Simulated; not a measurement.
# O6Cu2Si2, a composed functional: a self-consistent calculation at fixed positions

Program: an electronic-structure code (development build), plane waves with its own PAW datasets. The cell is a known structure type with other elements put in, then strained and with its atoms displaced. It was generated, and needn't be a real material.

## Input

Lengths are in Å, energies in eV and positions fractional. Keys for the starting density, mixing and convergence are left out.

```yaml
crystal:
  lattice:
    - [4.592377, -0.016131, 0.009627]
    - [-0.026962, 7.655235, 0.008701]
    - [0.00594, 0.003212, 2.836336]
  atoms:
    - { symbol: O, position: [0.265535, 0.077795, 0.502737] }
    - { symbol: O, position: [0.731288, 0.931001, 0.497118] }
    - { symbol: O, position: [0.27548, 0.425385, 0.513983] }
    - { symbol: O, position: [0.728654, 0.574319, 0.503072] }
    - { symbol: Cu, position: [0.502895, 0.003376, 0.998163] }
    - { symbol: Cu, position: [0.495306, 0.494686, 0.985693] }
    - { symbol: Si, position: [0.039847, 0.247319, 0.494265] }
    - { symbol: Si, position: [0.945392, 0.753029, 0.49989] }
    - { symbol: O, position: [0.838573, 0.247459, 0.011515] }
    - { symbol: O, position: [0.164466, 0.750405, 0.996653] }
kpoints:
  mp_grid: { grid: [4, 3, 6], shift: [0.5, 0.0, 0.5] }
magnetization:
  spin_polarized: false
scf:
  occupations: { method: fermi_dirac }
  lower_state_search: "off"
hamiltonian:
  pseudopotentials: { kind: paw }
  xc: { exchange: rpbe, correlation: pbe }
basis:
  ecutwfc: 420
```

## Result

- Free energy: -17954.5138 eV per cell, -1795.4514 eV per atom (its zero depends on the PAW datasets)
- Energy extrapolated to zero smearing: -17954.4413 eV per cell
- Valence electrons: 82
- k-points at the start of the run: 36
- Spin: not polarised

Electrons near each atom are the smooth valence density's integral over a sphere (radii in Å: O 0.95, Cu 1.40, Si 1.40). The spheres may overlap, only waves up to 11 Å⁻¹ are summed, and the values aren't ionic charges.

| Atom | Electrons |
|---|---|
| O 1 | 5.88 |
| O 2 | 5.88 |
| O 3 | 5.88 |
| O 4 | 5.87 |
| Cu 5 | 19.65 |
| Cu 6 | 19.83 |
| Si 7 | 6.16 |
| Si 8 | 5.93 |
| O 9 | 5.90 |
| O 10 | 5.84 |

Long-wave Fourier components of the smooth valence density, as its integral over the cell times exp(-iG·r), in electrons:

| h k l | d, Å | Re | Im |
|---|---|---|---|
| 0 1 0 | 7.655 | 0.26 | -1.27 |
| 1 0 0 | 4.592 | -26.5 | -0.09 |
| 1 -1 0 | 3.950 | 1.86 | 0.11 |
| 1 1 0 | 3.926 | -0.96 | 1.70 |
| 0 2 0 | 3.828 | 30.6 | -0.09 |
| 1 -2 0 | 2.950 | -36.3 | 0.78 |
| 1 2 0 | 2.930 | -35.8 | -0.34 |
| 0 0 1 | 2.836 | 18.0 | 1.63 |
| 0 1 1 | 2.662 | -0.10 | -2.03 |
| 0 1 -1 | 2.658 | 0.27 | 0.93 |
| 0 3 0 | 2.552 | -0.08 | -2.28 |
| 1 0 1 | 2.418 | -20.0 | -1.72 |
| 1 0 -1 | 2.409 | -21.5 | 1.28 |
| 1 -1 1 | 2.307 | -13.2 | 1.36 |

This state isn't known to be the ground state.
